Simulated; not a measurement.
# Ba2Na2O6B2, PBE: a self-consistent calculation at fixed positions

Program: an electronic-structure code (development build), plane waves with its own PAW datasets. The cell is a slab in vacuum. It was generated, and needn't be a real material.

## Input

Lengths are in Å, energies in eV and positions fractional. Keys for the starting density, mixing and convergence are left out.

```yaml
crystal:
  lattice:
    - [5.68149, 0.0, 0.0]
    - [2.777452, -4.903724, 0.0]
    - [0.0, 0.0, 22.03934327]
  atoms:
    - { symbol: Ba, position: [0.675521, 0.711331, 0.401953] }
    - { symbol: Ba, position: [0.398853, 0.407443, 0.53664915] }
    - { symbol: Na, position: [0.107475, 0.085591, 0.61432608] }
    - { symbol: Na, position: [0.066155, 0.038495, 0.47182129] }
    - { symbol: O, position: [0.877378, 0.884468, 0.55976292] }
    - { symbol: O, position: [0.213067, 0.187003, 0.38567392] }
    - { symbol: O, position: [0.442099, 0.897946, 0.52900557] }
    - { symbol: O, position: [0.200879, 0.623751, 0.40878442] }
    - { symbol: O, position: [0.631616, 0.215899, 0.41294733] }
    - { symbol: O, position: [0.876772, 0.479015, 0.52887893] }
    - { symbol: B, position: [0.730728, 0.751546, 0.54239961] }
    - { symbol: B, position: [0.379448, 0.357418, 0.40756128] }
kpoints:
  mp_grid: { grid: [4, 4, 1], shift: [0.5, 0.5, 0.0] }
magnetization:
  spin_polarized: false
scf:
  occupations: { method: fermi_dirac }
  lower_state_search: "off"
hamiltonian:
  pseudopotentials: { kind: paw }
  xc: pbe
efield:
  axis: 3
  dipole_correction: true
basis:
  ecutwfc: 420
```

## Result

- Free energy: -18599.4319 eV per cell, -1549.9527 eV per atom (its zero depends on the PAW datasets)
- Energy extrapolated to zero smearing: -18599.3746 eV per cell
- Valence electrons: 80
- k-points at the start of the run: 8
- Spin: not polarised

Electrons near each atom are the smooth valence density's integral over a sphere (radii in Å: Ba 1.40, Na 1.40, O 0.95, B 1.15). The spheres may overlap, only waves up to 11 Å⁻¹ are summed, and the values aren't ionic charges.

| Atom | Electrons |
|---|---|
| Ba 1 | 7.34 |
| Ba 2 | 7.36 |
| Na 3 | 8.19 |
| Na 4 | 8.39 |
| O 5 | 5.77 |
| O 6 | 5.54 |
| O 7 | 5.77 |
| O 8 | 5.83 |
| O 9 | 5.93 |
| O 10 | 5.82 |
| B 11 | 4.94 |
| B 12 | 5.33 |

Long-wave Fourier components of the smooth valence density, as its integral over the cell times exp(-iG·r), in electrons:

| h k l | d, Å | Re | Im |
|---|---|---|---|
| 0 0 1 | 22.039 | -70.2 | -6.00 |
| 0 0 2 | 11.020 | 45.4 | 8.54 |
| 0 0 3 | 7.346 | -16.1 | -5.78 |
| 0 0 4 | 5.510 | -6.85 | -1.36 |
| 1 0 0 | 4.944 | 5.63 | -6.39 |
| 0 1 0 | 4.904 | 8.76 | -3.18 |
| 1 1 0 | 4.889 | -0.66 | -5.64 |
| 1 0 1 | 4.824 | -5.57 | 9.86 |
| 1 0 -1 | 4.824 | -3.79 | -0.67 |
| 0 1 1 | 4.787 | -8.24 | 6.63 |
| 0 1 -1 | 4.787 | -6.36 | -2.91 |
| 1 1 1 | 4.773 | 3.91 | 6.78 |
| 1 1 -1 | 4.773 | -3.65 | 2.12 |
| 1 0 2 | 4.511 | 4.31 | -7.96 |

This state isn't known to be the ground state.
